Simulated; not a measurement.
# BrH3, PBE: a self-consistent calculation at fixed positions

Program: an electronic-structure code (development build), plane waves with its own PAW datasets. The system is an isolated atom, molecule or cluster in a periodic box.

## Input

Lengths are in Å, energies in eV and positions fractional. Keys for the starting density, mixing and convergence are left out.

```yaml
crystal:
  lattice:
    - [12.254871, 0.0, 0.0]
    - [0.0, 12.254871, 0.0]
    - [0.0, 0.0, 12.254871]
  atoms:
    - { symbol: Br, position: [0.5, 0.5, 0.5] }
    - { symbol: H, position: [0.614222547, 0.5, 0.5] }
    - { symbol: H, position: [0.442888726, 0.598919628, 0.5] }
    - { symbol: H, position: [0.442888726, 0.401080372, 0.5] }
kpoints:
  mp_grid: { grid: [1, 1, 1], shift: [0.0, 0.0, 0.0] }
magnetization:
  spin_polarized: false
scf:
  occupations: { method: fermi_dirac }
  lower_state_search: "off"
hamiltonian:
  pseudopotentials: { kind: paw }
  xc: pbe
basis:
  ecutwfc: 420
```

## Result

- Free energy: -2823.4605 eV per cell, -705.8651 eV per atom (its zero depends on the PAW datasets)
- Energy extrapolated to zero smearing: -2823.4603 eV per cell
- Valence electrons: 10
- k-points at the start of the run: 1
- Spin: not polarised

Electrons near each atom are the smooth valence density's integral over a sphere (radii in Å: Br 1.40, H 0.66). The spheres may overlap, only waves up to 11 Å⁻¹ are summed, and the values aren't ionic charges.

| Atom | Electrons |
|---|---|
| Br 1 | 6.70 |
| H 2 | 0.77 |
| H 3 | 0.77 |
| H 4 | 0.77 |

Long-wave Fourier components of the smooth valence density, as its integral over the cell times exp(-iG·r), in electrons:

| h k l | d, Å | Re | Im |
|---|---|---|---|
| 0 0 1 | 12.255 | -9.51 | 0.00 |
| 0 1 0 | 12.255 | -9.05 | 0.00 |
| 1 0 0 | 12.255 | -9.05 | -0.06 |
| 0 1 1 | 8.665 | 8.60 | 0.00 |
| 0 1 -1 | 8.665 | 8.60 | 0.00 |
| 1 0 1 | 8.665 | 8.60 | 0.06 |
| 1 0 -1 | 8.665 | 8.60 | 0.06 |
| 1 1 0 | 8.665 | 8.20 | -0.11 |
| 1 -1 0 | 8.665 | 8.20 | -0.11 |
| 1 1 1 | 7.075 | -7.81 | 0.10 |
| 1 1 -1 | 7.075 | -7.81 | 0.10 |
| 1 -1 1 | 7.075 | -7.81 | 0.10 |
| 1 -1 -1 | 7.075 | -7.81 | 0.10 |
| 0 0 2 | 6.127 | 8.20 | 0.00 |

This state isn't known to be the ground state.
